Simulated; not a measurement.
# P2Pd2Sr, a composed functional: a self-consistent calculation at fixed positions

Program: an electronic-structure code (development build), plane waves with its own PAW datasets. The cell is strained, with displaced atoms. It was generated, and needn't be a real material.

## Input

Lengths are in Å, energies in eV and positions fractional. Keys for the starting density, mixing and convergence are left out.

```yaml
crystal:
  lattice:
    - [-0.045215, 4.009931, 0.023998]
    - [4.212386, -0.045215, 0.004814]
    - [2.07807, 1.95486, -4.87581]
  atoms:
    - { symbol: P, position: [0.359445, 0.43121, 0.238776] }
    - { symbol: P, position: [0.601957, 0.555591, 0.717588] }
    - { symbol: Pd, position: [0.785827, 0.216933, 0.512886] }
    - { symbol: Pd, position: [0.212065, 0.746021, 0.519407] }
    - { symbol: Sr, position: [0.014916, 0.996366, 0.994443] }
kpoints:
  mp_grid: { grid: [5, 5, 4], shift: [0.0, 0.5, 0.5] }
magnetization:
  spin_polarized: false
scf:
  occupations: { method: fermi_dirac }
  lower_state_search: "off"
hamiltonian:
  pseudopotentials: { kind: paw }
  xc:
    exchange: { pbe: { weight: 1.0, kappa: 0.824, mu: 0.2328 } }
    correlation: lyp
basis:
  ecutwfc: 420
```

## Result

- Free energy: -19031.7967 eV per cell, -3806.3593 eV per atom (its zero depends on the PAW datasets)
- Energy extrapolated to zero smearing: -19031.7550 eV per cell
- Valence electrons: 56
- k-points at the start of the run: 50
- Spin: not polarised

Electrons near each atom are the smooth valence density's integral over a sphere (radii in Å: P 1.39, Pd 1.40, Sr 1.40). The spheres may overlap, only waves up to 11 Å⁻¹ are summed, and the values aren't ionic charges.

| Atom | Electrons |
|---|---|
| P 1 | 4.89 |
| P 2 | 5.34 |
| Pd 3 | 17.86 |
| Pd 4 | 17.82 |
| Sr 5 | 8.23 |

Long-wave Fourier components of the smooth valence density, as its integral over the cell times exp(-iG·r), in electrons:

| h k l | d, Å | Re | Im |
|---|---|---|---|
| 0 0 1 | 4.890 | -23.3 | 3.25 |
| 0 1 0 | 3.872 | 3.43 | 0.21 |
| 0 1 1 | 3.865 | 1.25 | 0.01 |
| 1 0 0 | 3.725 | 8.25 | -0.98 |
| 1 0 1 | 3.694 | -3.01 | -0.63 |
| 1 -1 0 | 2.936 | -14.0 | 2.13 |
| 1 1 1 | 2.872 | -15.3 | 0.25 |
| 0 1 -1 | 2.581 | 3.40 | -0.46 |
| 0 1 2 | 2.575 | 8.69 | 0.88 |
| 1 0 -1 | 2.544 | 0.36 | -1.07 |
| 1 -1 -1 | 2.525 | 21.5 | -0.66 |
| 1 0 2 | 2.515 | 8.97 | -0.13 |
| 1 -1 1 | 2.510 | 22.8 | -4.11 |
| 1 1 0 | 2.488 | 23.7 | 2.26 |

This state isn't known to be the ground state.
